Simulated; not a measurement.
# Cl4Cs2Pd, a composed functional: a self-consistent calculation at fixed positions

Program: an electronic-structure code (development build), plane waves with its own PAW datasets. The cell is a known structure type with other elements put in, at an estimated volume. It was generated, and needn't be a real material.

## Input

Lengths are in Å, energies in eV and positions fractional. Keys for the starting density, mixing and convergence are left out.

```yaml
crystal:
  lattice:
    - [7.3701528, 0.0, 0.0]
    - [0.0, 7.3701528, 0.0]
    - [0.0, 0.0, 4.27959591]
  atoms:
    - { symbol: Cl, position: [0.23214, 0.23214, 0.0] }
    - { symbol: Cl, position: [0.76786, 0.23214, 0.0] }
    - { symbol: Cl, position: [0.76786, 0.76786, 0.0] }
    - { symbol: Cl, position: [0.23214, 0.76786, 0.0] }
    - { symbol: Cs, position: [0.0, 0.5, 0.5] }
    - { symbol: Cs, position: [0.5, 0.0, 0.5] }
    - { symbol: Pd, position: [0.0, 0.0, 0.0] }
kpoints:
  mp_grid: { grid: [1, 1, 3], shift: [0, 0, 0] }
magnetization:
  spin_polarized: false
scf:
  occupations: { method: fermi_dirac }
hamiltonian:
  pseudopotentials: { kind: paw }
  xc:
    exchange: hjs_pbesol
    correlation: pbesol
    exx: { coeff: 0.349, omega: 0.205 }
basis:
  ecutwfc: 420
```

## Result

The hybrid ran on the mesh above. Its free energy and density were then corrected to a 3×3×4 mesh, by adding the change that a PBEsol run showed between the two meshes.

- Free energy: -22472.6560 eV per cell, -3210.3794 eV per atom (its zero depends on the PAW datasets)
- Valence electrons: 64
- k-points at the start of the run: 2
- Spin: not polarised

Electrons near each atom are the smooth valence density's integral over a sphere (radii in Å: Cl 1.28, Cs 1.40, Pd 1.40). The spheres may overlap, only waves up to 11 Å⁻¹ are summed, and the values aren't ionic charges.

| Atom | Electrons |
|---|---|
| Cl 1 | 6.22 |
| Cl 2 | 6.22 |
| Cl 3 | 6.22 |
| Cl 4 | 6.22 |
| Cs 5 | 6.71 |
| Cs 6 | 6.71 |
| Pd 7 | 17.12 |

Long-wave Fourier components of the smooth valence density, as its integral over the cell times exp(-iG·r), in electrons:

| h k l | d, Å | Re | Im |
|---|---|---|---|
| 0 1 0 | 7.370 | 19.4 | 0.00 |
| 1 0 0 | 7.370 | 19.4 | 0.00 |
| 1 1 0 | 5.212 | 3.48 | 0.00 |
| 1 -1 0 | 5.212 | 3.48 | 0.00 |
| 0 0 1 | 4.280 | 24.3 | 0.00 |
| 0 1 1 | 3.701 | 15.2 | 0.00 |
| 0 1 -1 | 3.701 | 15.2 | 0.00 |
| 1 0 1 | 3.701 | 15.2 | 0.00 |
| 1 0 -1 | 3.701 | 15.2 | 0.00 |
| 0 2 0 | 3.685 | 4.18 | 0.00 |
| 2 0 0 | 3.685 | 4.18 | 0.00 |
| 1 1 1 | 3.307 | 19.7 | 0.00 |
| 1 1 -1 | 3.307 | 19.7 | 0.00 |
| 1 -1 1 | 3.307 | 19.7 | 0.00 |

This state isn't known to be the ground state.
